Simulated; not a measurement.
# Rh3Ga2Eu, a composed functional: a self-consistent calculation at fixed positions

Program: an electronic-structure code (development build), plane waves with its own PAW datasets. The cell is a known structure type with other elements put in, at an estimated volume. It was generated, and needn't be a real material.

## Input

Lengths are in Å, energies in eV and positions fractional. Keys for the starting density, mixing and convergence are left out.

```yaml
crystal:
  lattice:
    - [6.0042873, 0.0, 0.0]
    - [-3.00214314, 5.19986595, 0.0]
    - [0.0, 0.0, 3.38084151]
  atoms:
    - { symbol: Rh, position: [0.0, 0.5, 0.5] }
    - { symbol: Rh, position: [0.5, 0.0, 0.5] }
    - { symbol: Rh, position: [0.5, 0.5, 0.5] }
    - { symbol: Ga, position: [0.3333, 0.6667, 0.0] }
    - { symbol: Ga, position: [0.6666, 0.3333, 0.0] }
    - { symbol: Eu, position: [0.0, 0.0, 0.0] }
kpoints:
  mp_grid: { grid: [4, 4, 5], shift: [0.0, 0.0, 0.0] }
magnetization:
  spin_polarized: false
scf:
  occupations: { method: fermi_dirac, width: 0.03 }
  lower_state_search: "off"
hamiltonian:
  pseudopotentials: { kind: paw }
  xc: { exchange: { rpw86: 0.27, slater: 0.73 }, correlation: lda }
basis:
  ecutwfc: 420
```

## Result

- Free energy: -35155.6469 eV per cell, -5859.2745 eV per atom (its zero depends on the PAW datasets)
- Energy extrapolated to zero smearing: -35155.5420 eV per cell
- Valence electrons: 94
- k-points at the start of the run: 21
- Spin: not polarised

Electrons near each atom are the smooth valence density's integral over a sphere (radii in Å: Rh 1.40, Ga 1.40, Eu 1.40). The spheres may overlap, only waves up to 11 Å⁻¹ are summed, and the values aren't ionic charges.

| Atom | Electrons |
|---|---|
| Rh 1 | 16.40 |
| Rh 2 | 16.40 |
| Rh 3 | 16.40 |
| Ga 4 | 12.72 |
| Ga 5 | 12.72 |
| Eu 6 | 14.63 |

Long-wave Fourier components of the smooth valence density, as its integral over the cell times exp(-iG·r), in electrons:

| h k l | d, Å | Re | Im |
|---|---|---|---|
| 0 1 0 | 5.200 | -12.2 | 0.00 |
| 1 0 0 | 5.200 | -12.2 | 0.00 |
| 1 -1 0 | 5.200 | -12.2 | 0.00 |
| 0 0 1 | 3.381 | -5.36 | 0.00 |
| 1 1 0 | 3.002 | 17.0 | 0.01 |
| 1 -2 0 | 3.002 | 17.0 | 0.01 |
| 2 -1 0 | 3.002 | 17.0 | 0.01 |
| 0 1 1 | 2.834 | 10.5 | 0.00 |
| 0 1 -1 | 2.834 | 10.5 | 0.00 |
| 1 0 1 | 2.834 | 10.5 | 0.00 |
| 1 0 -1 | 2.834 | 10.5 | 0.00 |
| 1 -1 1 | 2.834 | 10.5 | 0.00 |
| 1 -1 -1 | 2.834 | 10.5 | 0.00 |
| 0 2 0 | 2.600 | 28.0 | 0.00 |

This state isn't known to be the ground state.
